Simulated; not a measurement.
# Ag4Be8, PBE: a self-consistent calculation at fixed positions

Program: an electronic-structure code (development build), plane waves with its own PAW datasets. The cell is strained, with displaced atoms. It was generated, and needn't be a real material.

## Input

Lengths are in Å, energies in eV and positions fractional. Keys for the starting density, mixing and convergence are left out.

```yaml
crystal:
  lattice:
    - [-3.132457, -0.001953, 3.138829]
    - [3.131353, 0.000284, 3.137725]
    - [0.002237, 6.272842, -0.001669]
  atoms:
    - { symbol: Ag, position: [0.000592, 0.942444, 0.977397] }
    - { symbol: Ag, position: [0.495145, 0.491493, 0.491404] }
    - { symbol: Ag, position: [0.004145, 0.466586, 0.266545] }
    - { symbol: Ag, position: [0.480235, 0.037814, 0.736553] }
    - { symbol: Be, position: [0.00265, 0.243537, 0.626462] }
    - { symbol: Be, position: [0.49025, 0.761312, 0.117624] }
    - { symbol: Be, position: [0.276322, 0.519847, 0.92614] }
    - { symbol: Be, position: [0.811614, 0.012739, 0.343122] }
    - { symbol: Be, position: [0.260162, 0.973071, 0.39651] }
    - { symbol: Be, position: [0.750136, 0.533259, 0.842571] }
    - { symbol: Be, position: [0.017707, 0.715634, 0.615852] }
    - { symbol: Be, position: [0.470537, 0.145216, 0.130011] }
kpoints:
  mp_grid: { grid: [4, 4, 3], shift: [0.5, 0.5, 0.0] }
magnetization:
  spin_polarized: false
scf:
  occupations: { method: fermi_dirac }
  lower_state_search: "off"
hamiltonian:
  pseudopotentials: { kind: paw }
  xc: pbe
basis:
  ecutwfc: 420
```

## Result

- Free energy: -31100.7942 eV per cell, -2591.7328 eV per atom (its zero depends on the PAW datasets)
- Energy extrapolated to zero smearing: -31100.7680 eV per cell
- Valence electrons: 92
- k-points at the start of the run: 24
- Spin: not polarised

Electrons near each atom are the smooth valence density's integral over a sphere (radii in Å: Ag 1.40, Be 1.31). The spheres may overlap, only waves up to 11 Å⁻¹ are summed, and the values aren't ionic charges.

| Atom | Electrons |
|---|---|
| Ag 1 | 18.50 |
| Ag 2 | 18.47 |
| Ag 3 | 18.47 |
| Ag 4 | 18.47 |
| Be 5 | 2.31 |
| Be 6 | 2.52 |
| Be 7 | 2.33 |
| Be 8 | 2.34 |
| Be 9 | 2.45 |
| Be 10 | 2.26 |
| Be 11 | 2.37 |
| Be 12 | 2.38 |

Long-wave Fourier components of the smooth valence density, as its integral over the cell times exp(-iG·r), in electrons:

| h k l | d, Å | Re | Im |
|---|---|---|---|
| 0 0 1 | 6.273 | -3.27 | 1.24 |
| 1 0 0 | 4.434 | 0.27 | -3.40 |
| 0 1 0 | 4.433 | -0.46 | -1.46 |
| 1 0 -1 | 3.623 | 23.9 | 23.6 |
| 0 1 1 | 3.620 | 25.2 | 33.7 |
| 0 1 -1 | 3.620 | 26.0 | -20.5 |
| 1 0 1 | 3.619 | 26.0 | -22.6 |
| 1 1 0 | 3.138 | -0.73 | 4.35 |
| 0 0 2 | 3.136 | 0.03 | 5.22 |
| 1 -1 0 | 3.132 | -0.10 | -6.41 |
| 1 1 -1 | 2.807 | 4.97 | 2.60 |
| 1 1 1 | 2.806 | -2.85 | 4.19 |
| 1 -1 -1 | 2.803 | -6.70 | -5.00 |
| 1 -1 1 | 2.801 | 9.12 | -1.88 |

This state isn't known to be the ground state.
